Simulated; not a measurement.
# Os2ZrSi2, a composed functional: a self-consistent calculation at fixed positions

Program: an electronic-structure code (development build), plane waves with its own PAW datasets. The cell is a known structure type with other elements put in, then strained and with its atoms displaced. It was generated, and needn't be a real material.

## Input

Lengths are in Å, energies in eV and positions fractional. Keys for the starting density, mixing and convergence are left out.

```yaml
crystal:
  lattice:
    - [0.008192, 4.093235, -0.006115]
    - [4.082875, 0.008192, -0.006694]
    - [2.053312, 2.057819, -4.713847]
  atoms:
    - { symbol: Os, position: [0.723698, 0.252525, 0.566256] }
    - { symbol: Os, position: [0.258475, 0.778736, 0.444091] }
    - { symbol: Zr, position: [0.03486, 0.99518, 0.015487] }
    - { symbol: Si, position: [0.338187, 0.387077, 0.270155] }
    - { symbol: Si, position: [0.657056, 0.602493, 0.739593] }
kpoints:
  mp_grid: { grid: [5, 5, 4], shift: [0.0, 0.5, 0.0] }
magnetization:
  spin_polarized: false
scf:
  occupations: { method: fermi_dirac, width: 0.0896 }
  lower_state_search: "off"
hamiltonian:
  pseudopotentials: { kind: paw }
  xc: { exchange: { rpbe: 0.15, b88: 0.85 }, correlation: pbe }
basis:
  ecutwfc: 420
```

## Result

- Free energy: -28312.9990 eV per cell, -5662.5998 eV per atom (its zero depends on the PAW datasets)
- Energy extrapolated to zero smearing: -28312.9708 eV per cell
- Valence electrons: 52
- k-points at the start of the run: 51
- Spin: not polarised

Electrons near each atom are the smooth valence density's integral over a sphere (radii in Å: Os 1.40, Zr 1.40, Si 1.40). The spheres may overlap, only waves up to 11 Å⁻¹ are summed, and the values aren't ionic charges.

| Atom | Electrons |
|---|---|
| Os 1 | 15.51 |
| Os 2 | 15.46 |
| Zr 3 | 9.95 |
| Si 4 | 4.55 |
| Si 5 | 4.88 |

Long-wave Fourier components of the smooth valence density, as its integral over the cell times exp(-iG·r), in electrons:

| h k l | d, Å | Re | Im |
|---|---|---|---|
| 0 0 1 | 4.707 | -15.2 | -0.07 |
| 1 0 1 | 3.758 | -1.98 | -2.44 |
| 0 1 1 | 3.750 | 12.0 | -1.37 |
| 1 0 0 | 3.750 | 2.78 | -1.78 |
| 0 1 0 | 3.741 | 6.36 | -0.06 |
| 1 1 1 | 2.897 | -9.90 | -0.25 |
| 1 -1 0 | 2.885 | -10.1 | -4.21 |
| 1 0 2 | 2.494 | 14.0 | -1.95 |
| 0 1 2 | 2.492 | -3.62 | 0.77 |
| 1 0 -1 | 2.487 | 12.4 | 0.10 |
| 0 1 -1 | 2.484 | -1.23 | 1.10 |
| 1 1 2 | 2.472 | 16.0 | -2.99 |
| 1 1 0 | 2.462 | 18.4 | -1.46 |
| 1 -1 -1 | 2.460 | 16.8 | 1.79 |

This state isn't known to be the ground state.
